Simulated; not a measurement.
# Li4Cl4, LDA with spin-orbit coupling: a self-consistent calculation at fixed positions

Program: an electronic-structure code (development build), plane waves with its own PAW datasets. The cell is a known structure type with other elements put in, at an estimated volume, with no exact symmetry. It was generated, and needn't be a real material.

## Input

Lengths are in Å, energies in eV and positions fractional. Keys for the starting density, mixing and convergence are left out.

```yaml
crystal:
  lattice:
    - [-2.57374781, 5.11269478, 2.61467084]
    - [2.58462283, -2.53850331, 5.20452855]
    - [2.607532, 2.57087368, 0.00473059]
  atoms:
    - { symbol: Li, position: [0.941876, 0.984593, 0.018833] }
    - { symbol: Li, position: [0.018733, 0.528556, 0.447499] }
    - { symbol: Li, position: [0.525901, 0.750573, 0.683177] }
    - { symbol: Li, position: [0.515242, 0.231853, 0.240534] }
    - { symbol: Cl, position: [0.177174, 0.369579, 0.910902] }
    - { symbol: Cl, position: [0.243038, 0.845053, 0.427133] }
    - { symbol: Cl, position: [0.770152, 0.138176, 0.611191] }
    - { symbol: Cl, position: [0.764051, 0.6233, 0.119195] }
kpoints:
  mp_grid: { grid: [3, 3, 5], shift: [0.5, 0.0, 0.5] }
magnetization:
  noncollinear: true
  spin_orbit: true
scf:
  occupations: { method: fermi_dirac }
hamiltonian:
  pseudopotentials: { kind: paw_fr }
  xc: lda
basis:
  ecutwfc: 420
```

## Result

- Free energy: -4997.0663 eV per cell, -624.6333 eV per atom (its zero depends on the PAW datasets)
- Energy extrapolated to zero smearing: -4997.0663 eV per cell
- Valence electrons: 40
- k-points at the start of the run: 23
- Spin: spinor wavefunctions, with every site's spin moment under 0.01 μB

Electrons near each atom are the smooth valence density's integral over a sphere (radii in Å: Li 1.40, Cl 1.28). The spheres may overlap, only waves up to 11 Å⁻¹ are summed, and the values aren't ionic charges.

| Atom | Electrons |
|---|---|
| Li 1 | 2.82 |
| Li 2 | 3.08 |
| Li 3 | 2.66 |
| Li 4 | 2.48 |
| Cl 5 | 6.23 |
| Cl 6 | 6.22 |
| Cl 7 | 6.24 |
| Cl 8 | 6.24 |

Long-wave Fourier components of the smooth valence density, as its integral over the cell times exp(-iG·r), in electrons:

| h k l | d, Å | Re | Im |
|---|---|---|---|
| 0 1 0 | 6.259 | -0.85 | 0.92 |
| 1 0 0 | 5.964 | 4.11 | 1.66 |
| 1 -1 0 | 4.711 | -2.85 | 2.18 |
| 1 1 0 | 4.009 | -0.70 | -0.06 |
| 0 0 1 | 3.510 | -0.97 | -0.83 |
| 1 0 1 | 3.490 | 2.20 | 1.56 |
| 0 1 1 | 3.136 | -1.19 | -0.74 |
| 0 2 0 | 3.130 | -2.22 | -0.94 |
| 1 -1 1 | 3.100 | 0.89 | 0.33 |
| 1 1 1 | 2.999 | -6.85 | 1.30 |
| 0 1 -1 | 2.992 | -6.61 | -3.20 |
| 2 0 0 | 2.982 | -5.87 | -1.79 |
| 1 -2 0 | 2.974 | -6.41 | -0.06 |
| 2 -1 0 | 2.877 | 0.87 | 4.05 |

This state isn't known to be the ground state.
